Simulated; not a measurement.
# F6AgSn, a composed functional: a self-consistent calculation at fixed positions

Program: an electronic-structure code (development build), plane waves with its own PAW datasets. The cell is disordered. It was generated, and needn't be a real material.

## Input

Lengths are in Å, energies in eV and positions fractional. Keys for the starting density, mixing and convergence are left out.

```yaml
crystal:
  lattice:
    - [5.412267, -0.255267, 0.122927]
    - [0.191921, 4.686968, 0.448024]
    - [-0.407667, 0.206698, 5.021792]
  atoms:
    - { symbol: F, position: [0.721592, 0.286352, 0.22347] }
    - { symbol: F, position: [0.992251, 0.886367, 0.280915] }
    - { symbol: F, position: [0.129686, 0.519724, 0.945359] }
    - { symbol: F, position: [0.36364, 0.162232, 0.630837] }
    - { symbol: F, position: [0.630516, 0.558727, 0.864858] }
    - { symbol: F, position: [0.067217, 0.452321, 0.349954] }
    - { symbol: Ag, position: [0.869053, 0.077079, 0.749681] }
    - { symbol: Sn, position: [0.485053, 0.773692, 0.304822] }
kpoints:
  mp_grid: { grid: [4, 4, 4], shift: [0.5, 0.5, 0.0] }
magnetization:
  spin_polarized: false
scf:
  occupations: { method: gaussian, width: 0.078 }
  lower_state_search: "off"
hamiltonian:
  pseudopotentials: { kind: paw }
  xc: { exchange: r2scan, correlation: pbe }
basis:
  ecutwfc: 500
```

## Result

- Free energy: -18487.2815 eV per cell, -2310.9102 eV per atom (its zero depends on the PAW datasets)
- Energy extrapolated to zero smearing: -18487.2578 eV per cell
- Valence electrons: 75
- k-points at the start of the run: 32
- Spin: not polarised

Electrons near each atom are the smooth valence density's integral over a sphere (radii in Å: F 0.96, Ag 1.40, Sn 1.40). The spheres may overlap, only waves up to 11 Å⁻¹ are summed, and the values aren't ionic charges.

| Atom | Electrons |
|---|---|
| F 1 | 6.54 |
| F 2 | 6.55 |
| F 3 | 6.49 |
| F 4 | 6.56 |
| F 5 | 6.55 |
| F 6 | 6.44 |
| Ag 7 | 17.52 |
| Sn 8 | 11.55 |

Long-wave Fourier components of the smooth valence density, as its integral over the cell times exp(-iG·r), in electrons:

| h k l | d, Å | Re | Im |
|---|---|---|---|
| 1 0 0 | 5.410 | 7.07 | 10.1 |
| 0 0 1 | 4.989 | -1.66 | -0.14 |
| 0 1 0 | 4.671 | 3.81 | -3.27 |
| 1 0 -1 | 3.783 | 8.19 | -0.17 |
| 0 1 1 | 3.660 | 3.96 | 10.7 |
| 1 0 1 | 3.562 | -3.08 | 8.84 |
| 1 1 0 | 3.542 | 9.86 | 0.44 |
| 1 -1 0 | 3.529 | -1.02 | 15.5 |
| 0 1 -1 | 3.205 | -21.8 | -6.30 |
| 1 -1 -1 | 3.091 | 2.59 | -11.9 |
| 1 1 1 | 2.975 | -0.64 | 5.56 |
| 1 1 -1 | 2.809 | 10.9 | -2.03 |
| 1 -1 1 | 2.709 | -3.12 | 12.6 |
| 2 0 0 | 2.705 | 8.61 | 2.90 |

This state isn't known to be the ground state.
